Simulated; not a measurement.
# TeCu2Na2O6, r2SCAN +U: a self-consistent calculation at fixed positions

Program: an electronic-structure code (development build), plane waves with its own PAW datasets. The cell is strained, with displaced atoms. It was generated, and needn't be a real material.

## Input

Lengths are in Å, energies in eV and positions fractional. Keys for the starting density, mixing and convergence are left out.

```yaml
crystal:
  lattice:
    - [2.908705, 4.450474, -0.005443]
    - [2.845887, -4.409156, 0.081753]
    - [2.338266, 0.071945, -5.6157]
  atoms:
    - { symbol: Te, position: [0.998129, 0.999239, 0.004105] }
    - { symbol: Cu, position: [0.665209, 0.333593, 0.996779] }
    - { symbol: Cu, position: [0.335409, 0.661915, 0.002138] }
    - { symbol: Na, position: [0.1835, 0.824248, 0.497525] }
    - { symbol: Na, position: [0.8142, 0.181412, 0.50001] }
    - { symbol: O, position: [0.35618, 0.025414, 0.790301] }
    - { symbol: O, position: [0.96052, 0.630038, 0.216253] }
    - { symbol: O, position: [0.64356, 0.970189, 0.211363] }
    - { symbol: O, position: [0.034022, 0.357594, 0.794223] }
    - { symbol: O, position: [0.753922, 0.757432, 0.83285] }
    - { symbol: O, position: [0.235338, 0.237305, 0.161842] }
kpoints:
  mp_grid: { grid: [4, 4, 3], shift: [0.5, 0.5, 0.5] }
magnetization:
  spin_polarized: false
scf:
  occupations: { method: fermi_dirac, width: 0.0118 }
  lower_state_search: "off"
hamiltonian:
  pseudopotentials: { kind: paw }
  xc: r2scan
  hubbard:
    projectors: all-electron-ortho-atomic
    sites: [{ species: Cu, l: d, u_eff: 1.98 }]
basis:
  ecutwfc: 500
```

## Result

- Free energy: -26642.4851 eV per cell, -2422.0441 eV per atom (its zero depends on the PAW datasets)
- Energy extrapolated to zero smearing: -26642.4850 eV per cell
- Valence electrons: 108
- k-points at the start of the run: 24
- Spin: not polarised

Electrons near each atom are the smooth valence density's integral over a sphere (radii in Å: Te 1.40, Cu 1.40, Na 1.40, O 0.95). The spheres may overlap, only waves up to 11 Å⁻¹ are summed, and the values aren't ionic charges.

| Atom | Electrons |
|---|---|
| Te 1 | 14.90 |
| Cu 2 | 18.63 |
| Cu 3 | 18.66 |
| Na 4 | 8.31 |
| Na 5 | 8.33 |
| O 6 | 5.67 |
| O 7 | 5.65 |
| O 8 | 5.70 |
| O 9 | 5.68 |
| O 10 | 5.69 |
| O 11 | 5.74 |

Eigenvalues of the Hubbard occupation matrices (for one spin):

- Cu 2 3d: 0.76 0.99 1.00 1.00 1.00
- Cu 3 3d: 0.75 0.99 1.00 1.00 1.00

Long-wave Fourier components of the smooth valence density, as the integral over the cell of the density times exp(-iG·r), in electrons:

| h k l | d, Å | Re | Im |
|---|---|---|---|
| 0 0 1 | 5.645 | 42.9 | -0.34 |
| 1 0 0 | 4.586 | 5.53 | 0.43 |
| 0 1 0 | 4.563 | 5.70 | -0.42 |
| 1 -1 0 | 4.429 | -13.3 | 0.44 |
| 1 0 1 | 4.325 | -9.05 | -0.83 |
| 0 1 1 | 4.244 | -9.43 | -0.68 |
| 1 -1 1 | 3.518 | 7.78 | 0.84 |
| 1 -1 -1 | 3.451 | 7.09 | 0.93 |
| 0 1 -1 | 3.111 | -11.5 | -0.31 |
| 1 0 -1 | 3.095 | -10.6 | 0.52 |
| 1 0 2 | 2.861 | -7.56 | -0.57 |
| 1 1 1 | 2.860 | 25.9 | 0.16 |
| 0 0 2 | 2.823 | 30.4 | 0.38 |
| 0 1 2 | 2.820 | -6.12 | -1.33 |

This state isn't known to be the ground state.
